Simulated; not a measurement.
# Cr2N4H2, PBE: a self-consistent calculation at fixed positions

Program: an electronic-structure code (development build), plane waves with its own PAW datasets. The cell is a known structure type with other elements put in, at an estimated volume. It was generated, and needn't be a real material.

## Input

Lengths are in Å, energies in eV and positions fractional. Keys for the starting density, mixing and convergence are left out.

```yaml
crystal:
  lattice:
    - [5.00438138, 0.0, 0.0]
    - [0.0, 4.42276872, 0.0]
    - [0.0, 0.0, 3.04309732]
  atoms:
    - { symbol: Cr, position: [0.0, 0.256, 0.0], spin: 3, spin_axis: [-0.36746, 0.57203, 0.73332] }
    - { symbol: Cr, position: [0.5, 0.744, 0.5], spin: 3, spin_axis: [-0.79927, 0.58125, -0.15268] }
    - { symbol: "N", position: [0.364, 0.469, 0.0] }
    - { symbol: "N", position: [0.864, 0.531, 0.5] }
    - { symbol: "N", position: [0.667, 0.003, 0.0] }
    - { symbol: "N", position: [0.167, 0.997, 0.5] }
    - { symbol: H, position: [0.5275, 0.211, 0.0] }
    - { symbol: H, position: [0.0275, 0.789, 0.5] }
kpoints:
  mp_grid: { grid: [4, 4, 6], shift: [0.0, 0.5, 0.0] }
magnetization:
  noncollinear: true
  spin_orbit: false
scf:
  occupations: { method: fermi_dirac }
hamiltonian:
  pseudopotentials: { kind: paw }
  xc: pbe
basis:
  ecutwfc: 420
```

## Result

- Free energy: -8321.9452 eV per cell, -1040.2432 eV per atom (its zero depends on the PAW datasets)
- Energy extrapolated to zero smearing: -8321.9031 eV per cell
- Valence electrons: 50
- k-points at the start of the run: 24
- Spin: spinor wavefunctions
- Total spin moment of the cell: about (-1.4, 1.4, 0.7) μB

Electrons near each atom are the smooth valence density's integral over a sphere (radii in Å: Cr 1.40, N 1.02, H 0.66). The spheres may overlap, only waves up to 11 Å⁻¹ are summed, and the values aren't ionic charges. The spin moments are the program's own, under a smooth weight round each atom that overlaps its neighbours', so an atom can show some of a neighbour's spin and they needn't add up to the total.

| Atom | Electrons | Spin moment (x, y, z), μB |
|---|---|---|
| Cr 1 | 13.82 | -1.06, 1.05, 0.53 |
| Cr 2 | 13.82 | -1.07, 1.05, 0.53 |
| N 3 | 4.75 | 0.17, -0.16, -0.08 |
| N 4 | 4.75 | 0.17, -0.16, -0.08 |
| N 5 | 4.91 | 0.09, -0.09, -0.05 |
| N 6 | 4.91 | 0.09, -0.09, -0.05 |
| H 7 | 0.83 | 0.15, -0.15, -0.07 |
| H 8 | 0.83 | 0.15, -0.15, -0.07 |

Long-wave Fourier components of the smooth valence density, as its integral over the cell times exp(-iG·r), in electrons:

| h k l | d, Å | Re | Im |
|---|---|---|---|
| 0 1 0 | 4.423 | -0.31 | 0.00 |
| 1 1 0 | 3.314 | -0.74 | -17.4 |
| 1 -1 0 | 3.314 | 0.74 | 17.4 |
| 1 0 1 | 2.600 | 8.97 | 0.88 |
| 1 0 -1 | 2.600 | 8.97 | 0.88 |
| 0 1 1 | 2.507 | 0.00 | -18.3 |
| 0 1 -1 | 2.507 | 0.00 | -18.3 |
| 2 0 0 | 2.502 | 13.4 | 0.36 |
| 1 1 1 | 2.241 | -0.08 | 7.91 |
| 1 1 -1 | 2.241 | -0.08 | 7.91 |
| 1 -1 1 | 2.241 | -0.08 | 7.91 |
| 1 -1 -1 | 2.241 | -0.08 | 7.91 |
| 0 2 0 | 2.211 | -5.86 | 0.00 |
| 2 1 0 | 2.178 | -2.11 | -8.65 |

This state isn't known to be the ground state.
